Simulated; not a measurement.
# KTmSe2, PBE: a self-consistent calculation at fixed positions

Program: an electronic-structure code (development build), plane waves with its own PAW datasets. The cell is a known structure type with other elements put in, then strained and with its atoms displaced. It was generated, and needn't be a real material.

## Input

Lengths are in Å, energies in eV and positions fractional. Keys for the starting density, mixing and convergence are left out.

```yaml
crystal:
  lattice:
    - [2.021287, 3.520806, 0.011201]
    - [-2.006274, 3.512137, -0.003207]
    - [0.021377, -2.335864, 7.404567]
  atoms:
    - { symbol: K, position: [0.005413, 0.024391, 0.994136] }
    - { symbol: Tm, position: [0.520133, 0.503456, 0.498315] }
    - { symbol: Se, position: [0.239067, 0.240056, 0.690571] }
    - { symbol: Se, position: [0.736163, 0.75077, 0.297456] }
kpoints:
  mp_grid: { grid: [5, 5, 3], shift: [0.5, 0.0, 0.0] }
magnetization:
  spin_polarized: false
scf:
  occupations: { method: cold, width: 0.0337 }
  lower_state_search: "off"
hamiltonian:
  pseudopotentials: { kind: paw }
  xc: pbe
basis:
  ecutwfc: 420
```

## Result

- Free energy: -25392.8351 eV per cell, -6348.2088 eV per atom (its zero depends on the PAW datasets)
- Energy extrapolated to zero smearing: -25392.8363 eV per cell
- Valence electrons: 64
- k-points at the start of the run: 38
- Spin: not polarised

Electrons near each atom are the smooth valence density's integral over a sphere (radii in Å: K 1.40, Tm 1.40, Se 1.40). The spheres may overlap, only waves up to 11 Å⁻¹ are summed, and the values aren't ionic charges.

| Atom | Electrons |
|---|---|
| K 1 | 7.90 |
| Tm 2 | 20.99 |
| Se 3 | 15.17 |
| Se 4 | 15.16 |

Long-wave Fourier components of the smooth valence density, as its integral over the cell times exp(-iG·r), in electrons:

| h k l | d, Å | Re | Im |
|---|---|---|---|
| 0 0 1 | 7.407 | -23.2 | -0.31 |
| 0 0 2 | 3.704 | 4.07 | -0.65 |
| 1 1 -1 | 3.472 | -3.87 | 1.94 |
| 1 0 0 | 3.463 | -11.4 | 1.94 |
| 0 1 0 | 3.444 | -10.5 | -0.48 |
| 1 1 0 | 3.355 | -1.32 | -6.02 |
| 0 1 -1 | 3.333 | -0.23 | -1.39 |
| 1 0 -1 | 3.333 | 0.05 | -3.57 |
| 1 0 1 | 2.972 | 41.0 | 0.58 |
| 1 1 -2 | 2.968 | 37.6 | -3.38 |
| 0 1 1 | 2.948 | 40.7 | 0.59 |
| 1 1 1 | 2.761 | -3.03 | 2.43 |
| 0 1 -2 | 2.751 | 1.84 | -0.97 |
| 1 0 -2 | 2.741 | 2.77 | 1.75 |

This state isn't known to be the ground state.
